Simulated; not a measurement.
# KZn4P3, BLYP: a self-consistent calculation at fixed positions

Program: an electronic-structure code (development build), plane waves with its own PAW datasets. The cell is a known structure type with other elements put in, at an estimated volume, with no exact symmetry. It was generated, and needn't be a real material.

## Input

Lengths are in Å, energies in eV and positions fractional. Keys for the starting density, mixing and convergence are left out.

```yaml
crystal:
  lattice:
    - [4.15631523, 0.00729644, 0.00116259]
    - [-2.07183883, 3.60547782, 0.00884889]
    - [-0.00093867, -2.37541014, 11.69322132]
  atoms:
    - { symbol: K, position: [0.443827, 0.997147, 0.508802] }
    - { symbol: Zn, position: [0.333985, 0.581132, 0.904777] }
    - { symbol: Zn, position: [0.696698, 0.392663, 0.075731] }
    - { symbol: Zn, position: [0.221332, 0.313124, 0.289348] }
    - { symbol: Zn, position: [0.873791, 0.799249, 0.732181] }
    - { symbol: P, position: [0.258951, 0.474774, 0.702199] }
    - { symbol: P, position: [0.734507, 0.488989, 0.276699] }
    - { symbol: P, position: [0.97779, 0.933924, 0.990661] }
kpoints:
  mp_grid: { grid: [5, 5, 2], shift: [0.0, 0.0, 0.5] }
magnetization:
  spin_polarized: true
scf:
  occupations: { method: fermi_dirac, width: 0.0119 }
hamiltonian:
  pseudopotentials: { kind: paw }
  xc: blyp
basis:
  ecutwfc: 420
```

## Result

- Free energy: -17137.3434 eV per cell, -2142.1679 eV per atom (its zero depends on the PAW datasets)
- Energy extrapolated to zero smearing: -17137.3434 eV per cell
- Valence electrons: 72
- k-points at the start of the run: 25
- Spin: collinear, with every site's spin moment under 0.01 μB

Electrons near each atom are the smooth valence density's integral over a sphere (radii in Å: K 1.40, Zn 1.40, P 1.39). The spheres may overlap, only waves up to 11 Å⁻¹ are summed, and the values aren't ionic charges.

| Atom | Electrons |
|---|---|
| K 1 | 7.85 |
| Zn 2 | 11.24 |
| Zn 3 | 11.25 |
| Zn 4 | 11.65 |
| Zn 5 | 11.34 |
| P 6 | 4.67 |
| P 7 | 4.99 |
| P 8 | 4.51 |

Long-wave Fourier components of the smooth valence density, as the integral over the cell of the density times exp(-iG·r), in electrons:

| h k l | d, Å | Re | Im |
|---|---|---|---|
| 0 0 1 | 11.699 | 9.84 | 2.11 |
| 0 0 2 | 5.850 | -5.59 | 2.63 |
| 0 0 3 | 3.900 | 9.30 | 0.14 |
| 1 0 0 | 3.590 | -2.93 | -3.36 |
| 0 1 -1 | 3.588 | 7.13 | -4.67 |
| 1 -1 0 | 3.579 | 10.6 | -1.33 |
| 0 1 0 | 3.539 | -12.7 | -0.34 |
| 1 0 -1 | 3.531 | 2.15 | 1.74 |
| 1 -1 1 | 3.522 | -2.55 | 2.48 |
| 1 0 1 | 3.340 | -1.87 | 8.56 |
| 0 1 -2 | 3.332 | 8.08 | 2.38 |
| 1 -1 -1 | 3.330 | 6.42 | -2.26 |
| 0 1 1 | 3.216 | -35.1 | 5.81 |
| 1 0 -2 | 3.204 | -30.1 | 3.30 |

This state isn't known to be the ground state.
